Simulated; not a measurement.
# NiTmO3, PBE: a self-consistent calculation at fixed positions

Program: an electronic-structure code (development build), plane waves with its own PAW datasets. The cell is a known structure type with other elements put in, then strained and with its atoms displaced. It was generated, and needn't be a real material.

## Input

Lengths are in Å, energies in eV and positions fractional. Keys for the starting density, mixing and convergence are left out.

```yaml
crystal:
  lattice:
    - [3.58034, 0.037375, -0.031347]
    - [0.037375, 3.581032, -0.01428]
    - [-0.031347, -0.01428, 3.602744]
  atoms:
    - { symbol: Ni, position: [0.498009, 0.49581, 0.493849] }
    - { symbol: Tm, position: [0.010201, 0.988302, 0.001826] }
    - { symbol: O, position: [0.513048, 0.511437, 0.0042] }
    - { symbol: O, position: [0.001571, 0.526098, 0.495752] }
    - { symbol: O, position: [0.499729, 0.996197, 0.496113] }
kpoints:
  mp_grid: { grid: [5, 5, 5], shift: [0.5, 0.5, 0.5] }
magnetization:
  spin_polarized: false
scf:
  occupations: { method: fermi_dirac }
  lower_state_search: "off"
hamiltonian:
  pseudopotentials: { kind: paw }
  xc: pbe
basis:
  ecutwfc: 420
```

## Result

- Free energy: -20453.9765 eV per cell, -4090.7953 eV per atom (its zero depends on the PAW datasets)
- Energy extrapolated to zero smearing: -20453.7518 eV per cell
- Valence electrons: 59
- k-points at the start of the run: 63
- Spin: not polarised

Electrons near each atom are the smooth valence density's integral over a sphere (radii in Å: Ni 1.38, Tm 1.40, O 0.95). The spheres may overlap, only waves up to 11 Å⁻¹ are summed, and the values aren't ionic charges.

| Atom | Electrons |
|---|---|
| Ni 1 | 20.19 |
| Tm 2 | 20.89 |
| O 3 | 5.80 |
| O 4 | 5.81 |
| O 5 | 5.81 |

Long-wave Fourier components of the smooth valence density, as the integral over the cell of the density times exp(-iG·r), in electrons:

| h k l | d, Å | Re | Im |
|---|---|---|---|
| 0 0 1 | 3.602 | -2.10 | -1.14 |
| 0 1 0 | 3.580 | -2.08 | 2.17 |
| 1 0 0 | 3.579 | -2.14 | -0.94 |
| 1 0 -1 | 2.561 | 22.5 | -0.79 |
| 1 1 0 | 2.558 | 22.6 | 0.61 |
| 0 1 -1 | 2.549 | 22.4 | 0.49 |
| 0 1 1 | 2.530 | 22.3 | 1.34 |
| 1 0 1 | 2.517 | 22.3 | 0.04 |
| 1 -1 0 | 2.506 | 22.2 | -2.66 |
| 1 1 -1 | 2.103 | 10.9 | -0.83 |
| 1 1 1 | 2.068 | 10.7 | -1.76 |
| 1 -1 -1 | 2.063 | 10.6 | -0.62 |
| 1 -1 1 | 2.050 | 10.5 | -1.56 |
| 0 0 2 | 1.801 | 27.6 | 0.62 |

This state isn't known to be the ground state. Spin polarisation was switched off, and a magnetic state may lie much lower.
